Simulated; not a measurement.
# BaGaAg2Se4, r2SCAN: a self-consistent calculation at fixed positions

Program: an electronic-structure code (development build), plane waves with its own PAW datasets. The cell is a known structure type with other elements put in, at an estimated volume. It was generated, and needn't be a real material.

## Input

Lengths are in Å, energies in eV and positions fractional. Keys for the starting density, mixing and convergence are left out.

```yaml
crystal:
  lattice:
    - [-3.508582, 3.697931, 4.111196]
    - [3.508582, -3.697931, 4.111196]
    - [3.508582, 3.697931, -4.111196]
  atoms:
    - { symbol: Ba, position: [0.0, 0.0, 0.0] }
    - { symbol: Ga, position: [0.5, 0.5, 0.0] }
    - { symbol: Ag, position: [0.69269, 0.19269, 0.5] }
    - { symbol: Ag, position: [0.30731, 0.80731, 0.5] }
    - { symbol: Se, position: [0.52386, 0.53313, 0.40103] }
    - { symbol: Se, position: [0.1321, 0.12283, 0.59897] }
    - { symbol: Se, position: [0.47614, 0.87717, 0.00927] }
    - { symbol: Se, position: [0.8679, 0.46687, 0.99073] }
kpoints:
  mp_grid: { grid: [4, 4, 4], shift: [0.5, 0.5, 0.5] }
magnetization:
  spin_polarized: false
scf:
  occupations: { method: fermi_dirac }
  lower_state_search: "off"
hamiltonian:
  pseudopotentials: { kind: paw }
  xc: r2scan
basis:
  ecutwfc: 500
```

## Result

- Free energy: -46882.3621 eV per cell, -5860.2953 eV per atom (its zero depends on the PAW datasets)
- Energy extrapolated to zero smearing: -46882.3227 eV per cell
- Valence electrons: 125
- k-points at the start of the run: 17
- Spin: not polarised

Electrons near each atom are the smooth valence density's integral over a sphere (radii in Å: Ba 1.40, Ga 1.40, Ag 1.40, Se 1.40). The spheres may overlap, only waves up to 11 Å⁻¹ are summed, and the values aren't ionic charges.

| Atom | Electrons |
|---|---|
| Ba 1 | 7.29 |
| Ga 2 | 12.00 |
| Ag 3 | 18.01 |
| Ag 4 | 18.01 |
| Se 5 | 15.07 |
| Se 6 | 15.07 |
| Se 7 | 15.07 |
| Se 8 | 15.07 |

Long-wave Fourier components of the smooth valence density, as its integral over the cell times exp(-iG·r), in electrons:

| h k l | d, Å | Re | Im |
|---|---|---|---|
| 0 1 -1 | 5.499 | -25.0 | 0.00 |
| 1 0 0 | 5.499 | -25.0 | 0.00 |
| 0 1 0 | 5.338 | -0.27 | 0.00 |
| 1 0 -1 | 5.338 | -0.27 | 0.00 |
| 0 0 1 | 5.090 | -9.75 | 0.00 |
| 1 -1 0 | 5.090 | -9.75 | 0.00 |
| 1 1 -1 | 4.111 | -35.6 | 0.00 |
| 1 -1 1 | 3.698 | 5.04 | 0.00 |
| 1 -1 -1 | 3.509 | 1.42 | 0.00 |
| 0 2 -1 | 3.198 | 30.5 | 34.1 |
| 1 1 0 | 3.198 | 30.5 | -34.1 |
| 1 1 -2 | 3.198 | 30.5 | -34.1 |
| 2 0 -1 | 3.198 | 30.5 | 34.1 |
| 0 1 -2 | 3.040 | 7.87 | 23.5 |

This state isn't known to be the ground state.
